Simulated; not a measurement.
# I6PdNb2Ni, a composed functional: a self-consistent calculation at fixed positions

Program: an electronic-structure code (development build), plane waves with its own PAW datasets. The cell is a crystal's, with a point defect. It was generated, and needn't be a real material.

## Input

Lengths are in Å, energies in eV and positions fractional. Keys for the starting density, mixing and convergence are left out.

```yaml
crystal:
  lattice:
    - [0.006965, 5.459149, 5.458112]
    - [5.458038, -0.030579, 5.495655]
    - [5.44537, 5.484024, -0.01791]
  atoms:
    - { symbol: I, position: [0.786642, 0.188581, 0.231885] }
    - { symbol: I, position: [0.230606, 0.762065, 0.255635] }
    - { symbol: I, position: [0.270325, 0.765124, 0.767422] }
    - { symbol: I, position: [0.744974, 0.223676, 0.789459] }
    - { symbol: I, position: [0.200161, 0.249983, 0.751526] }
    - { symbol: I, position: [0.75858, 0.726818, 0.243597] }
    - { symbol: Pd, position: [0.042271, 0.986936, 0.948821] }
    - { symbol: Nb, position: [0.264475, 0.253205, 0.235552] }
    - { symbol: Nb, position: [0.748405, 0.736475, 0.734913] }
    - { symbol: Ni, position: [0.996784, 0.519726, 0.50499] }
kpoints:
  mp_grid: { grid: [3, 3, 3], shift: [0.0, 0.5, 0.0] }
magnetization:
  spin_polarized: false
scf:
  occupations: { method: fermi_dirac }
  lower_state_search: "off"
hamiltonian:
  pseudopotentials: { kind: paw }
  xc: { exchange: r2scan, correlation: pbesol }
basis:
  ecutwfc: 500
```

## Result

- Free energy: -67200.8990 eV per cell, -6720.0899 eV per atom (its zero depends on the PAW datasets)
- Energy extrapolated to zero smearing: -67200.7235 eV per cell
- Valence electrons: 164
- k-points at the start of the run: 14
- Spin: not polarised

Electrons near each atom are the smooth valence density's integral over a sphere (radii in Å: I 1.40, Pd 1.40, Nb 1.40, Ni 1.38). The spheres may overlap, only waves up to 11 Å⁻¹ are summed, and the values aren't ionic charges.

| Atom | Electrons |
|---|---|
| I 1 | 15.11 |
| I 2 | 15.13 |
| I 3 | 15.35 |
| I 4 | 15.14 |
| I 5 | 15.29 |
| I 6 | 15.07 |
| Pd 7 | 17.99 |
| Nb 8 | 10.83 |
| Nb 9 | 10.93 |
| Ni 10 | 17.66 |

Long-wave Fourier components of the smooth valence density, as its integral over the cell times exp(-iG·r), in electrons:

| h k l | d, Å | Re | Im |
|---|---|---|---|
| 0 1 0 | 6.351 | 6.62 | 4.38 |
| 0 0 1 | 6.332 | 5.55 | 5.11 |
| 1 1 1 | 6.304 | 47.0 | 0.44 |
| 1 0 0 | 6.294 | 39.4 | -3.20 |
| 1 0 1 | 5.487 | 6.57 | 0.85 |
| 1 1 0 | 5.486 | 7.24 | -4.13 |
| 0 1 1 | 5.448 | 40.4 | -3.18 |
| 0 1 -1 | 3.899 | 21.2 | -8.08 |
| 1 2 1 | 3.873 | -4.56 | 0.15 |
| 1 -1 0 | 3.868 | -8.01 | -0.10 |
| 1 1 2 | 3.864 | -8.74 | 21.8 |
| 2 1 1 | 3.860 | 21.7 | -17.0 |
| 1 0 -1 | 3.859 | -10.6 | -3.77 |
| 1 2 0 | 3.319 | 41.4 | -2.93 |

This state isn't known to be the ground state.
